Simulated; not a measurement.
# Er2Si6Mo2, r2SCAN: a self-consistent calculation at fixed positions

Program: an electronic-structure code (development build), plane waves with its own PAW datasets. The cell is disordered. It was generated, and needn't be a real material.

## Input

Lengths are in Å, energies in eV and positions fractional. Keys for the starting density, mixing and convergence are left out.

```yaml
crystal:
  lattice:
    - [6.758302, 0.818319, -1.20796]
    - [0.571012, 6.326957, 0.861165]
    - [-0.908916, 0.748394, 4.566441]
  atoms:
    - { symbol: Er, position: [0.763639, 0.197743, 0.720778] }
    - { symbol: Er, position: [0.79342, 0.84284, 0.349679] }
    - { symbol: Si, position: [0.317339, 0.078329, 0.514417] }
    - { symbol: Si, position: [0.381312, 0.85068, 0.254187] }
    - { symbol: Mo, position: [0.085574, 0.442611, 0.892845] }
    - { symbol: Mo, position: [0.233229, 0.541612, 0.425639] }
    - { symbol: Si, position: [0.41176, 0.172687, 0.952681] }
    - { symbol: Si, position: [0.968748, 0.287446, 0.323596] }
    - { symbol: Si, position: [0.60332, 0.411859, 0.066264] }
    - { symbol: Si, position: [0.321077, 0.734245, 0.832158] }
kpoints:
  mp_grid: { grid: [3, 3, 4], shift: [0.0, 0.5, 0.0] }
magnetization:
  spin_polarized: false
scf:
  occupations: { method: fermi_dirac }
  lower_state_search: standard
hamiltonian:
  pseudopotentials: { kind: paw }
  xc: r2scan
basis:
  ecutwfc: 500
```

## Result

- Free energy: -37958.5508 eV per cell, -3795.8551 eV per atom (its zero depends on the PAW datasets)
- Energy extrapolated to zero smearing: -37958.1636 eV per cell
- Valence electrons: 96
- k-points at the start of the run: 19
- Spin: not polarised

Electrons near each atom are the smooth valence density's integral over a sphere (radii in Å: Er 1.40, Si 1.40, Mo 1.40). The spheres may overlap, only waves up to 11 Å⁻¹ are summed, and the values aren't ionic charges.

| Atom | Electrons |
|---|---|
| Er 1 | 20.21 |
| Er 2 | 20.13 |
| Si 3 | 3.95 |
| Si 4 | 3.96 |
| Mo 5 | 12.84 |
| Mo 6 | 12.81 |
| Si 7 | 4.10 |
| Si 8 | 3.83 |
| Si 9 | 3.77 |
| Si 10 | 3.82 |

Long-wave Fourier components of the smooth valence density, as its integral over the cell times exp(-iG·r), in electrons:

| h k l | d, Å | Re | Im |
|---|---|---|---|
| 1 0 0 | 6.206 | 11.8 | 13.5 |
| 0 1 0 | 5.889 | -3.55 | -6.40 |
| 1 1 0 | 5.104 | -2.52 | 24.9 |
| 1 0 -1 | 4.369 | 2.12 | -8.76 |
| 0 1 1 | 4.160 | 21.7 | -14.1 |
| 0 0 1 | 4.144 | -12.5 | 2.54 |
| 1 -1 -1 | 3.825 | -5.92 | 20.9 |
| 1 -1 0 | 3.747 | -12.1 | 25.4 |
| 1 1 -1 | 3.260 | -8.96 | -28.8 |
| 2 0 -1 | 3.187 | 13.8 | -9.86 |
| 1 1 1 | 3.176 | 3.50 | 5.08 |
| 2 1 0 | 3.164 | -15.4 | 14.2 |
| 2 0 0 | 3.103 | -30.7 | 4.80 |
| 1 2 0 | 3.036 | -4.03 | -18.9 |

This state isn't known to be the ground state.
